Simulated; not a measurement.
# La2, PBE: a self-consistent calculation at fixed positions

Program: an electronic-structure code (development build), plane waves with its own PAW datasets. The cell is a known structure type with other elements put in, at an estimated volume. It was generated, and needn't be a real material.

## Input

Lengths are in Å, energies in eV and positions fractional. Keys for the starting density, mixing and convergence are left out.

```yaml
crystal:
  lattice:
    - [3.360594, 0.0, 0.0]
    - [-1.680297, 2.910363, 0.0]
    - [0.0, 0.0, 5.375835]
  atoms:
    - { symbol: La, position: [0.3333, 0.6667, 0.25] }
    - { symbol: La, position: [0.6666, 0.3333, 0.75] }
kpoints:
  mp_grid: { grid: [6, 6, 4], shift: [0.0, 0.0, 0.5] }
magnetization:
  spin_polarized: false
scf:
  occupations: { method: fermi_dirac }
  lower_state_search: "off"
hamiltonian:
  pseudopotentials: { kind: paw }
  xc: pbe
basis:
  ecutwfc: 420
```

## Result

- Free energy: -12499.4240 eV per cell, -6249.7120 eV per atom (its zero depends on the PAW datasets)
- Energy extrapolated to zero smearing: -12499.3847 eV per cell
- Valence electrons: 22
- k-points at the start of the run: 26
- Spin: not polarised

Electrons near each atom are the smooth valence density's integral over a sphere (radii in Å: La 1.40). The spheres may overlap, only waves up to 11 Å⁻¹ are summed, and the values aren't ionic charges.

| Atom | Electrons |
|---|---|
| La 1 | 8.58 |
| La 2 | 8.58 |

Long-wave Fourier components of the smooth valence density, as its integral over the cell times exp(-iG·r), in electrons:

| h k l | d, Å | Re | Im |
|---|---|---|---|
| 0 1 0 | 2.910 | -3.78 | 0.00 |
| 1 0 0 | 2.910 | -3.78 | 0.00 |
| 1 -1 0 | 2.910 | -3.78 | 0.00 |
| 0 0 2 | 2.688 | -6.40 | 0.00 |
| 0 1 1 | 2.559 | 4.97 | 0.00 |
| 0 1 -1 | 2.559 | -4.97 | 0.00 |
| 1 0 1 | 2.559 | -4.97 | 0.00 |
| 1 0 -1 | 2.559 | 4.97 | 0.00 |
| 1 -1 1 | 2.559 | 4.97 | 0.00 |
| 1 -1 -1 | 2.559 | -4.97 | 0.00 |
| 0 1 2 | 1.975 | 1.34 | 0.00 |
| 0 1 -2 | 1.975 | 1.34 | 0.00 |
| 1 0 2 | 1.975 | 1.34 | 0.00 |
| 1 0 -2 | 1.975 | 1.34 | 0.00 |

This state isn't known to be the ground state.
